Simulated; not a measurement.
# Br8Fe4, a composed functional: a self-consistent calculation at fixed positions

Program: an electronic-structure code (development build), plane waves with its own PAW datasets. The cell is a known structure type with other elements put in, at an estimated volume. It was generated, and needn't be a real material.

## Input

Lengths are in Å, energies in eV and positions fractional. Keys for the starting density, mixing and convergence are left out.

```yaml
crystal:
  lattice:
    - [6.714217, 0.0, 0.0]
    - [0.0, 7.268706, 0.0]
    - [-1.0197, 0.0, 6.855699]
  atoms:
    - { symbol: Br, position: [0.401, 0.109, 0.216] }
    - { symbol: Br, position: [0.599, 0.609, 0.284] }
    - { symbol: Br, position: [0.599, 0.891, 0.784] }
    - { symbol: Br, position: [0.401, 0.391, 0.716] }
    - { symbol: Fe, position: [0.214, 0.447, 0.305] }
    - { symbol: Fe, position: [0.786, 0.947, 0.195] }
    - { symbol: Fe, position: [0.786, 0.553, 0.695] }
    - { symbol: Fe, position: [0.214, 0.053, 0.805] }
    - { symbol: Br, position: [0.923, 0.27, 0.005] }
    - { symbol: Br, position: [0.077, 0.77, 0.495] }
    - { symbol: Br, position: [0.077, 0.73, 0.995] }
    - { symbol: Br, position: [0.923, 0.23, 0.505] }
kpoints:
  mp_grid: { grid: [3, 3, 3], shift: [0.0, 0.5, 0.5] }
magnetization:
  spin_polarized: false
scf:
  occupations: { method: gaussian, width: 0.1418 }
  lower_state_search: "off"
hamiltonian:
  pseudopotentials: { kind: paw }
  xc: { exchange: rpw86, correlation: pbe }
basis:
  ecutwfc: 420
```

## Result

- Free energy: -40558.9607 eV per cell, -3379.9134 eV per atom (its zero depends on the PAW datasets)
- Energy extrapolated to zero smearing: -40558.7906 eV per cell
- Valence electrons: 120
- k-points at the start of the run: 10
- Spin: not polarised

Electrons near each atom are the smooth valence density's integral over a sphere (radii in Å: Br 1.40, Fe 1.40). The spheres may overlap, only waves up to 11 Å⁻¹ are summed, and the values aren't ionic charges.

| Atom | Electrons |
|---|---|
| Br 1 | 5.92 |
| Br 2 | 5.92 |
| Br 3 | 5.92 |
| Br 4 | 5.92 |
| Fe 5 | 14.81 |
| Fe 6 | 14.81 |
| Fe 7 | 14.81 |
| Fe 8 | 14.81 |
| Br 9 | 5.92 |
| Br 10 | 5.92 |
| Br 11 | 5.92 |
| Br 12 | 5.92 |

Long-wave Fourier components of the smooth valence density, as the integral over the cell of the density times exp(-iG·r), in electrons:

| h k l | d, Å | Re | Im |
|---|---|---|---|
| 1 0 0 | 6.641 | 14.7 | 0.00 |
| 0 1 1 | 4.987 | 18.4 | 0.00 |
| 0 1 -1 | 4.987 | 18.4 | 0.00 |
| 1 1 0 | 4.903 | -15.7 | 0.00 |
| 1 -1 0 | 4.903 | 15.7 | 0.00 |
| 1 1 -1 | 4.210 | -38.1 | 0.00 |
| 1 -1 -1 | 4.210 | -38.1 | 0.00 |
| 1 1 1 | 3.798 | 36.4 | 0.00 |
| 1 -1 1 | 3.798 | 36.4 | 0.00 |
| 0 2 0 | 3.634 | 27.4 | 0.00 |
| 0 0 2 | 3.428 | -36.1 | 0.00 |
| 2 0 0 | 3.321 | -31.1 | 0.00 |
| 1 0 -2 | 3.247 | -13.9 | 0.00 |
| 0 2 1 | 3.211 | 15.3 | 0.00 |

This state isn't known to be the ground state. Spin polarisation was switched off, and a magnetic state may lie much lower.
